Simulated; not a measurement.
# I6Pb2Tl2, PBE: a self-consistent calculation at fixed positions

Program: an electronic-structure code (development build), plane waves with its own PAW datasets. The cell is a crystal's, with a point defect. It was generated, and needn't be a real material.

## Input

Lengths are in Å, energies in eV and positions fractional. Keys for the starting density, mixing and convergence are left out.

```yaml
crystal:
  lattice:
    - [4.530605, 0.083377, -0.0744]
    - [2.131134, -7.419409, 0.148834]
    - [0.190736, 0.296379, -11.938811]
  atoms:
    - { symbol: I, position: [0.960418, 0.162518, 0.74165] }
    - { symbol: Pb, position: [0.058252, 0.839549, 0.232695] }
    - { symbol: Tl, position: [0.291232, 0.494821, 0.751552] }
    - { symbol: Tl, position: [0.760591, 0.476641, 0.251317] }
    - { symbol: I, position: [0.623054, 0.709875, 0.950998] }
    - { symbol: I, position: [0.383203, 0.300533, 0.451288] }
    - { symbol: I, position: [0.386308, 0.270889, 0.048873] }
    - { symbol: I, position: [0.646049, 0.701992, 0.555769] }
    - { symbol: I, position: [0.980486, 0.001017, 0.980001] }
    - { symbol: Pb, position: [0.027656, 0.016736, 0.495023] }
kpoints:
  mp_grid: { grid: [4, 3, 2], shift: [0.5, 0.5, 0.0] }
magnetization:
  spin_polarized: false
scf:
  occupations: { method: fermi_dirac }
  lower_state_search: "off"
hamiltonian:
  pseudopotentials: { kind: paw }
  xc: pbe
basis:
  ecutwfc: 420
```

## Result

- Free energy: -91779.9080 eV per cell, -9177.9908 eV per atom (its zero depends on the PAW datasets)
- Energy extrapolated to zero smearing: -91779.8003 eV per cell
- Valence electrons: 156
- k-points at the start of the run: 12
- Spin: not polarised

Electrons near each atom are the smooth valence density's integral over a sphere (radii in Å: I 1.40, Pb 1.40, Tl 1.40). The spheres may overlap, only waves up to 11 Å⁻¹ are summed, and the values aren't ionic charges.

| Atom | Electrons |
|---|---|
| I 1 | 15.08 |
| Pb 2 | 11.83 |
| Tl 3 | 11.14 |
| Tl 4 | 11.13 |
| I 5 | 15.04 |
| I 6 | 15.08 |
| I 7 | 15.02 |
| I 8 | 15.06 |
| I 9 | 15.00 |
| Pb 10 | 11.85 |

Long-wave Fourier components of the smooth valence density, as the integral over the cell of the density times exp(-iG·r), in electrons:

| h k l | d, Å | Re | Im |
|---|---|---|---|
| 0 0 1 | 11.923 | 3.77 | 5.49 |
| 0 1 0 | 7.451 | 4.12 | -6.41 |
| 0 1 -1 | 6.462 | 3.11 | 0.45 |
| 0 1 1 | 6.184 | 9.68 | 4.93 |
| 0 0 2 | 5.962 | 25.4 | -0.38 |
| 0 1 -2 | 4.770 | 18.3 | 1.60 |
| 0 1 2 | 4.548 | 20.2 | 3.45 |
| 1 0 0 | 4.374 | 5.99 | 1.99 |
| 1 1 0 | 4.290 | 15.8 | -3.71 |
| 1 0 1 | 4.167 | 1.38 | 3.62 |
| 1 1 1 | 4.056 | 12.6 | 6.75 |
| 1 0 -1 | 4.049 | 1.98 | -0.39 |
| 1 1 -1 | 4.017 | -7.36 | 0.42 |
| 0 0 3 | 3.974 | 2.26 | 1.20 |

This state isn't known to be the ground state.
